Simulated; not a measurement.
# Si3Te, r2SCAN: a self-consistent calculation at fixed positions

Program: an electronic-structure code (development build), plane waves with its own PAW datasets. The cell is a known structure type with other elements put in, at an estimated volume. It was generated, and needn't be a real material.

## Input

Lengths are in Å, energies in eV and positions fractional. Keys for the starting density, mixing and convergence are left out.

```yaml
crystal:
  lattice:
    - [4.293376, 0.0, 0.0]
    - [0.0, 4.293376, 0.0]
    - [0.0, 0.0, 4.293376]
  atoms:
    - { symbol: Si, position: [0.0, 0.5, 0.5] }
    - { symbol: Si, position: [0.5, 0.0, 0.5] }
    - { symbol: Si, position: [0.5, 0.5, 0.0] }
    - { symbol: Te, position: [0.0, 0.0, 0.0] }
kpoints:
  mp_grid: { grid: [4, 4, 4], shift: [0.0, 0.0, 0.0] }
magnetization:
  spin_polarized: false
scf:
  occupations: { method: fermi_dirac }
  lower_state_search: "off"
hamiltonian:
  pseudopotentials: { kind: paw }
  xc: r2scan
basis:
  ecutwfc: 500
```

## Result

- Free energy: -8907.8616 eV per cell, -2226.9654 eV per atom (its zero depends on the PAW datasets)
- Energy extrapolated to zero smearing: -8907.8155 eV per cell
- Valence electrons: 28
- k-points at the start of the run: 10
- Spin: not polarised

Electrons near each atom are the smooth valence density's integral over a sphere (radii in Å: Si 1.40, Te 1.40). The spheres may overlap, only waves up to 11 Å⁻¹ are summed, and the values aren't ionic charges.

| Atom | Electrons |
|---|---|
| Si 1 | 2.93 |
| Si 2 | 2.93 |
| Si 3 | 2.93 |
| Te 4 | 14.06 |

Long-wave Fourier components of the smooth valence density, as its integral over the cell times exp(-iG·r), in electrons:

| h k l | d, Å | Re | Im |
|---|---|---|---|
| 0 0 1 | 4.293 | 9.81 | 0.00 |
| 0 1 0 | 4.293 | 9.81 | 0.00 |
| 1 0 0 | 4.293 | 9.81 | 0.00 |
| 0 1 1 | 3.036 | 8.45 | 0.00 |
| 0 1 -1 | 3.036 | 8.45 | 0.00 |
| 1 0 1 | 3.036 | 8.45 | 0.00 |
| 1 0 -1 | 3.036 | 8.45 | 0.00 |
| 1 1 0 | 3.036 | 8.45 | 0.00 |
| 1 -1 0 | 3.036 | 8.45 | 0.00 |
| 1 1 1 | 2.479 | 9.07 | 0.00 |
| 1 1 -1 | 2.479 | 9.07 | 0.00 |
| 1 -1 1 | 2.479 | 9.07 | 0.00 |
| 1 -1 -1 | 2.479 | 9.07 | 0.00 |
| 0 0 2 | 2.147 | 6.82 | 0.00 |

This state isn't known to be the ground state.
